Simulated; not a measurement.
# O8Ag2La2Ti2, r2SCAN: a self-consistent calculation at fixed positions

Program: an electronic-structure code (development build), plane waves with its own PAW datasets. The cell is disordered. It was generated, and needn't be a real material.

## Input

Lengths are in Å, energies in eV and positions fractional. Keys for the starting density, mixing and convergence are left out.

```yaml
crystal:
  lattice:
    - [5.748735, 0.228119, -0.948115]
    - [-0.589625, 5.348819, 0.354645]
    - [1.446374, -0.360074, 6.286959]
  atoms:
    - { symbol: O, position: [0.070234, 0.665017, 0.03476] }
    - { symbol: O, position: [0.426335, 0.560903, 0.192759] }
    - { symbol: O, position: [0.485227, 0.793402, 0.873074] }
    - { symbol: O, position: [0.64913, 0.747478, 0.403059] }
    - { symbol: Ag, position: [0.72183, 0.485229, 0.974562] }
    - { symbol: Ag, position: [0.326869, 0.428304, 0.774664] }
    - { symbol: La, position: [0.082281, 0.685527, 0.435983] }
    - { symbol: La, position: [0.620193, 0.235847, 0.400845] }
    - { symbol: Ti, position: [0.261718, 0.052018, 0.069825] }
    - { symbol: Ti, position: [0.931702, 0.099795, 0.761872] }
    - { symbol: O, position: [0.849369, 0.868368, 0.05711] }
    - { symbol: O, position: [0.162162, 0.212027, 0.467852] }
    - { symbol: O, position: [0.517821, 0.090975, 0.780035] }
    - { symbol: O, position: [0.984473, 0.3251, 0.154081] }
kpoints:
  mp_grid: { grid: [3, 4, 3], shift: [0.0, 0.5, 0.5] }
magnetization:
  spin_polarized: false
scf:
  occupations: { method: fermi_dirac, width: 0.0156 }
  lower_state_search: "off"
hamiltonian:
  pseudopotentials: { kind: paw }
  xc: r2scan
basis:
  ecutwfc: 500
```

## Result

- Free energy: -37284.7287 eV per cell, -2663.1949 eV per atom (its zero depends on the PAW datasets)
- Energy extrapolated to zero smearing: -37284.7281 eV per cell
- Valence electrons: 132
- k-points at the start of the run: 18
- Spin: not polarised

Electrons near each atom are the smooth valence density's integral over a sphere (radii in Å: O 0.95, Ag 1.40, La 1.40, Ti 1.40). The spheres may overlap, only waves up to 11 Å⁻¹ are summed, and the values aren't ionic charges.

| Atom | Electrons |
|---|---|
| O 1 | 5.47 |
| O 2 | 5.50 |
| O 3 | 5.48 |
| O 4 | 5.47 |
| Ag 5 | 18.22 |
| Ag 6 | 18.15 |
| La 7 | 8.12 |
| La 8 | 8.16 |
| Ti 9 | 10.57 |
| Ti 10 | 10.60 |
| O 11 | 5.48 |
| O 12 | 5.55 |
| O 13 | 5.55 |
| O 14 | 5.57 |

Long-wave Fourier components of the smooth valence density, as the integral over the cell of the density times exp(-iG·r), in electrons:

| h k l | d, Å | Re | Im |
|---|---|---|---|
| 0 0 1 | 6.449 | 26.0 | 9.37 |
| 1 0 0 | 5.802 | -3.85 | -2.52 |
| 0 1 0 | 5.375 | -15.8 | -9.92 |
| 1 0 1 | 4.446 | 4.39 | -1.85 |
| 1 0 -1 | 4.192 | -6.11 | 14.1 |
| 0 1 -1 | 4.152 | -19.6 | 4.61 |
| 1 -1 0 | 4.108 | 15.0 | -1.17 |
| 0 1 1 | 4.107 | 2.08 | 3.13 |
| 1 1 0 | 3.797 | 2.75 | -2.10 |
| 1 -1 1 | 3.547 | -9.94 | -5.24 |
| 1 -1 -1 | 3.388 | 13.4 | -20.3 |
| 1 1 1 | 3.317 | -7.82 | -11.1 |
| 1 1 -1 | 3.228 | 14.6 | -18.8 |
| 0 0 2 | 3.224 | 5.69 | 11.2 |

This state isn't known to be the ground state.
